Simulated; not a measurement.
# Nd2Pd2K2O6, PBE: a self-consistent calculation at fixed positions

Program: an electronic-structure code (development build), plane waves with its own PAW datasets. The cell is strained, with displaced atoms. It was generated, and needn't be a real material.

## Input

Lengths are in Å, energies in eV and positions fractional. Keys for the starting density, mixing and convergence are left out.

```yaml
crystal:
  lattice:
    - [-0.023429, 3.99728, 0.024107]
    - [6.485558, -2.037859, -0.089538]
    - [1.950472, -0.05483, -7.123463]
  atoms:
    - { symbol: Nd, position: [0.726733, 0.345944, 0.886547] }
    - { symbol: Nd, position: [0.354352, 0.720251, 0.068162] }
    - { symbol: Pd, position: [0.00153, 0.016681, 0.227057] }
    - { symbol: Pd, position: [0.02066, 0.003979, 0.753014] }
    - { symbol: K, position: [0.352815, 0.727597, 0.566506] }
    - { symbol: K, position: [0.629579, 0.276516, 0.415446] }
    - { symbol: O, position: [0.764699, 0.664852, 0.878254] }
    - { symbol: O, position: [0.163437, 0.305234, 0.132905] }
    - { symbol: O, position: [0.527796, 0.983097, 0.800278] }
    - { symbol: O, position: [0.534821, 0.035403, 0.200547] }
    - { symbol: O, position: [0.147313, 0.29631, 0.708359] }
    - { symbol: O, position: [0.852056, 0.675713, 0.283104] }
kpoints:
  mp_grid: { grid: [5, 3, 3], shift: [0.0, 0.5, 0.0] }
magnetization:
  spin_polarized: false
scf:
  occupations: { method: fermi_dirac }
  lower_state_search: "off"
hamiltonian:
  pseudopotentials: { kind: paw }
  xc: pbe
basis:
  ecutwfc: 420
```

## Result

- Free energy: -35090.6754 eV per cell, -2924.2229 eV per atom (its zero depends on the PAW datasets)
- Energy extrapolated to zero smearing: -35090.0905 eV per cell
- Valence electrons: 118
- k-points at the start of the run: 23
- Spin: not polarised

Electrons near each atom are the smooth valence density's integral over a sphere (radii in Å: Nd 1.40, Pd 1.40, K 1.40, O 0.95). The spheres may overlap, only waves up to 11 Å⁻¹ are summed, and the values aren't ionic charges.

| Atom | Electrons |
|---|---|
| Nd 1 | 11.65 |
| Nd 2 | 11.58 |
| Pd 3 | 17.98 |
| Pd 4 | 17.87 |
| K 5 | 7.91 |
| K 6 | 7.95 |
| O 7 | 5.70 |
| O 8 | 5.71 |
| O 9 | 5.72 |
| O 10 | 5.70 |
| O 11 | 5.72 |
| O 12 | 5.58 |

Long-wave Fourier components of the smooth valence density, as its integral over the cell times exp(-iG·r), in electrons:

| h k l | d, Å | Re | Im |
|---|---|---|---|
| 0 0 1 | 7.099 | 17.3 | 1.72 |
| 0 1 0 | 6.223 | 23.3 | -1.74 |
| 0 1 1 | 5.489 | 2.55 | 0.15 |
| 0 1 -1 | 4.147 | -3.27 | 3.76 |
| 1 -1 0 | 3.815 | 9.88 | 1.69 |
| 1 0 0 | 3.796 | 12.0 | 2.11 |
| 0 0 2 | 3.550 | -29.3 | -0.90 |
| 0 1 2 | 3.530 | -25.1 | 0.24 |
| 1 -1 -1 | 3.503 | 0.70 | 2.43 |
| 1 0 1 | 3.454 | 0.52 | 2.44 |
| 1 0 -1 | 3.251 | 1.57 | 2.03 |
| 1 -1 1 | 3.233 | 0.25 | 2.35 |
| 0 2 1 | 3.192 | -6.46 | 3.32 |
| 0 2 0 | 3.112 | 1.07 | -2.07 |

This state isn't known to be the ground state.
